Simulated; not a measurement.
# Ba3Sb2O6, PBE with spin-orbit coupling: a self-consistent calculation at fixed positions

Program: an electronic-structure code (development build), plane waves with its own PAW datasets. The cell is a known structure type with other elements put in, then strained and with its atoms displaced. It was generated, and needn't be a real material.

## Input

Lengths are in Å, energies in eV and positions fractional. Keys for the starting density, mixing and convergence are left out.

```yaml
crystal:
  lattice:
    - [-0.031344, 4.207928, -0.017656]
    - [4.276951, -0.031344, -0.005701]
    - [2.13755, 2.133963, -10.791559]
  atoms:
    - { symbol: Ba, position: [0.485907, 0.504719, 0.001823] }
    - { symbol: Sb, position: [0.107468, 0.115208, 0.789103] }
    - { symbol: Sb, position: [0.906779, 0.89141, 0.203791] }
    - { symbol: O, position: [0.193625, 0.20656, 0.603944] }
    - { symbol: O, position: [0.789017, 0.80004, 0.405253] }
    - { symbol: Ba, position: [0.690337, 0.680624, 0.628225] }
    - { symbol: Ba, position: [0.311681, 0.304706, 0.367984] }
    - { symbol: O, position: [0.081065, 0.570864, 0.83156] }
    - { symbol: O, position: [0.586603, 0.093749, 0.838645] }
    - { symbol: O, position: [0.904655, 0.4115, 0.168311] }
    - { symbol: O, position: [0.402677, 0.89476, 0.165502] }
kpoints:
  mp_grid: { grid: [5, 4, 2], shift: [0.5, 0.0, 0.0] }
magnetization:
  noncollinear: true
  spin_orbit: true
scf:
  occupations: { method: fermi_dirac }
hamiltonian:
  pseudopotentials: { kind: paw_fr }
  xc: pbe
basis:
  ecutwfc: 420
```

## Result

- Free energy: -34247.0922 eV per cell, -3113.3720 eV per atom (its zero depends on the PAW datasets)
- Energy extrapolated to zero smearing: -34247.0534 eV per cell
- Valence electrons: 96
- k-points at the start of the run: 22
- Spin: spinor wavefunctions, with every site's spin moment under 0.01 μB

Electrons near each atom are the smooth valence density's integral over a sphere (radii in Å: Ba 1.40, Sb 1.40, O 0.95). The spheres may overlap, only waves up to 11 Å⁻¹ are summed, and the values aren't ionic charges.

| Atom | Electrons |
|---|---|
| Ba 1 | 7.43 |
| Sb 2 | 13.39 |
| Sb 3 | 13.31 |
| O 4 | 5.66 |
| O 5 | 5.61 |
| Ba 6 | 7.43 |
| Ba 7 | 7.39 |
| O 8 | 5.65 |
| O 9 | 5.65 |
| O 10 | 5.66 |
| O 11 | 5.68 |

Long-wave Fourier components of the smooth valence density, as its integral over the cell times exp(-iG·r), in electrons:

| h k l | d, Å | Re | Im |
|---|---|---|---|
| 0 0 1 | 10.780 | 6.66 | 0.12 |
| 0 0 2 | 5.390 | -22.5 | -1.16 |
| 0 1 1 | 4.197 | 12.2 | -0.48 |
| 0 1 0 | 4.193 | 9.40 | -0.58 |
| 1 0 1 | 4.136 | 10.1 | -0.55 |
| 1 0 0 | 4.123 | 11.3 | -0.91 |
| 0 1 2 | 3.680 | -8.78 | 1.40 |
| 0 1 -1 | 3.671 | -13.4 | 0.63 |
| 1 0 2 | 3.644 | -12.8 | -0.14 |
| 1 0 -1 | 3.618 | -11.2 | -0.83 |
| 0 0 3 | 3.593 | -19.8 | -0.76 |
| 0 1 3 | 3.041 | -17.2 | -1.62 |
| 0 1 -2 | 3.032 | -18.4 | 1.24 |
| 1 0 3 | 3.024 | -18.6 | -1.45 |

This state isn't known to be the ground state.
